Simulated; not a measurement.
# YbAgRb2Br6, r2SCAN: a self-consistent calculation at fixed positions

Program: an electronic-structure code (development build), plane waves with its own PAW datasets. The cell is a known structure type with other elements put in, at an estimated volume. It was generated, and needn't be a real material.

## Input

Lengths are in Å, energies in eV and positions fractional. Keys for the starting density, mixing and convergence are left out.

```yaml
crystal:
  lattice:
    - [0.0, 5.64281606, 5.64281606]
    - [5.64281606, 0.0, 5.64281606]
    - [5.64281606, 5.64281606, 0.0]
  atoms:
    - { symbol: Yb, position: [0.0, 0.0, 0.0], spin: 1.0 }
    - { symbol: Ag, position: [0.5, 0.5, 0.5] }
    - { symbol: Rb, position: [0.25, 0.25, 0.25] }
    - { symbol: Rb, position: [0.75, 0.75, 0.75] }
    - { symbol: Br, position: [0.756963896, 0.243036104, 0.243036104] }
    - { symbol: Br, position: [0.243036104, 0.756963896, 0.756963896] }
    - { symbol: Br, position: [0.243036104, 0.756963896, 0.243036104] }
    - { symbol: Br, position: [0.756963896, 0.243036104, 0.756963896] }
    - { symbol: Br, position: [0.243036104, 0.243036104, 0.756963896] }
    - { symbol: Br, position: [0.756963896, 0.756963896, 0.243036104] }
kpoints:
  mp_grid: { grid: [3, 3, 3], shift: [0.0, 0.0, 0.0] }
magnetization:
  spin_polarized: true
scf:
  occupations: { method: fermi_dirac }
hamiltonian:
  pseudopotentials: { kind: paw }
  xc: r2scan
basis:
  ecutwfc: 500
```

## Result

- Free energy: -44739.5649 eV per cell, -4473.9565 eV per atom (its zero depends on the PAW datasets)
- Energy extrapolated to zero smearing: -44739.5162 eV per cell
- Valence electrons: 103
- k-points at the start of the run: 14 (the crystal's symmetry wasn't imposed)
- Spin: collinear
- Total spin moment of the cell: about 0.9 μB

Electrons near each atom are the smooth valence density's integral over a sphere (radii in Å: Yb 1.40, Ag 1.40, Rb 1.40, Br 1.40). The spheres may overlap, only waves up to 11 Å⁻¹ are summed, and the values aren't ionic charges. The spin moments are the program's own, from other spheres that don't overlap.

| Atom | Electrons | Spin moment, μB |
|---|---|---|
| Yb 1 | 21.92 | 0.72 |
| Ag 2 | 17.80 | 0.03 |
| Rb 3 | 7.42 | 0.00 |
| Rb 4 | 7.42 | 0.00 |
| Br 5 | 6.13 | 0.02 |
| Br 6 | 6.13 | 0.02 |
| Br 7 | 6.13 | 0.02 |
| Br 8 | 6.13 | 0.02 |
| Br 9 | 6.13 | 0.02 |
| Br 10 | 6.13 | 0.02 |

Long-wave Fourier components of the smooth valence density, as its integral over the cell times exp(-iG·r), in electrons:

| h k l | d, Å | Re | Im |
|---|---|---|---|
| 0 0 1 | 6.516 | 5.89 | 0.00 |
| 0 1 0 | 6.516 | 5.89 | 0.00 |
| 1 0 0 | 6.516 | 5.89 | 0.00 |
| 1 1 1 | 6.516 | 5.89 | 0.00 |
| 0 1 1 | 5.643 | 35.0 | 0.00 |
| 1 0 1 | 5.643 | 35.0 | 0.00 |
| 1 1 0 | 5.643 | 35.0 | 0.00 |
| 0 1 -1 | 3.990 | 35.9 | 0.00 |
| 1 0 -1 | 3.990 | 35.9 | 0.00 |
| 1 1 2 | 3.990 | 35.9 | 0.00 |
| 1 2 1 | 3.990 | 35.9 | 0.00 |
| 1 -1 0 | 3.990 | 35.9 | 0.00 |
| 2 1 1 | 3.990 | 35.9 | 0.00 |
| 0 1 2 | 3.403 | 3.39 | 0.00 |

This state isn't known to be the ground state.
